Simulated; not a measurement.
# KIr4O8, PBE: a self-consistent calculation at fixed positions

Program: an electronic-structure code (development build), plane waves with its own PAW datasets. The cell is a known structure type with other elements put in, then strained and with its atoms displaced. It was generated, and needn't be a real material.

## Input

Lengths are in Å, energies in eV and positions fractional. Keys for the starting density, mixing and convergence are left out.

```yaml
crystal:
  lattice:
    - [0.004828, -0.000294, 3.289007]
    - [5.051934, -4.973641, 1.652574]
    - [5.103543, 5.030078, -1.637359]
  atoms:
    - { symbol: K, position: [0.524051, 0.9879, 0.995095] }
    - { symbol: Ir, position: [0.177074, 0.178451, 0.516814] }
    - { symbol: Ir, position: [0.334635, 0.473738, 0.190196] }
    - { symbol: Ir, position: [0.834896, 0.821702, 0.487108] }
    - { symbol: Ir, position: [0.625179, 0.531968, 0.813542] }
    - { symbol: O, position: [0.196367, 0.954839, 0.355675] }
    - { symbol: O, position: [0.145273, 0.654498, 0.954697] }
    - { symbol: O, position: [0.794634, 0.039999, 0.650884] }
    - { symbol: O, position: [0.858274, 0.349842, 0.057101] }
    - { symbol: O, position: [0.14919, 0.382409, 0.710541] }
    - { symbol: O, position: [0.565126, 0.290605, 0.394489] }
    - { symbol: O, position: [0.856026, 0.598983, 0.29698] }
    - { symbol: O, position: [0.472744, 0.700587, 0.621657] }
kpoints:
  mp_grid: { grid: [6, 3, 3], shift: [0.5, 0.0, 0.5] }
magnetization:
  spin_polarized: false
scf:
  occupations: { method: fermi_dirac }
  lower_state_search: "off"
hamiltonian:
  pseudopotentials: { kind: paw }
  xc: pbe
basis:
  ecutwfc: 420
```

## Result

- Free energy: -53808.8147 eV per cell, -4139.1396 eV per atom (its zero depends on the PAW datasets)
- Energy extrapolated to zero smearing: -53808.6806 eV per cell
- Valence electrons: 125
- k-points at the start of the run: 27
- Spin: not polarised

Electrons near each atom are the smooth valence density's integral over a sphere (radii in Å: K 1.40, Ir 1.40, O 0.95). The spheres may overlap, only waves up to 11 Å⁻¹ are summed, and the values aren't ionic charges.

| Atom | Electrons |
|---|---|
| K 1 | 7.81 |
| Ir 2 | 16.29 |
| Ir 3 | 16.30 |
| Ir 4 | 16.18 |
| Ir 5 | 16.33 |
| O 6 | 5.68 |
| O 7 | 5.62 |
| O 8 | 5.68 |
| O 9 | 5.63 |
| O 10 | 5.65 |
| O 11 | 5.73 |
| O 12 | 5.68 |
| O 13 | 5.78 |

Long-wave Fourier components of the smooth valence density, as its integral over the cell times exp(-iG·r), in electrons:

| h k l | d, Å | Re | Im |
|---|---|---|---|
| 0 0 1 | 7.167 | -18.6 | 0.73 |
| 0 1 0 | 7.087 | -16.4 | 0.77 |
| 0 1 1 | 5.077 | -25.7 | 2.16 |
| 0 1 -1 | 5.002 | -19.6 | 0.13 |
| 0 0 2 | 3.583 | 9.91 | -0.01 |
| 0 2 0 | 3.543 | 11.5 | 0.30 |
| 0 1 2 | 3.217 | 20.5 | 0.41 |
| 0 2 1 | 3.196 | 32.3 | -0.68 |
| 0 1 -2 | 3.179 | 34.7 | 0.28 |
| 0 2 -1 | 3.158 | 13.3 | 1.63 |
| 1 1 0 | 3.132 | -4.28 | 1.21 |
| 1 0 -1 | 3.126 | -1.59 | 2.57 |
| 1 1 -1 | 3.125 | -3.87 | -0.39 |
| 1 0 0 | 3.124 | -2.48 | -0.22 |

This state isn't known to be the ground state.
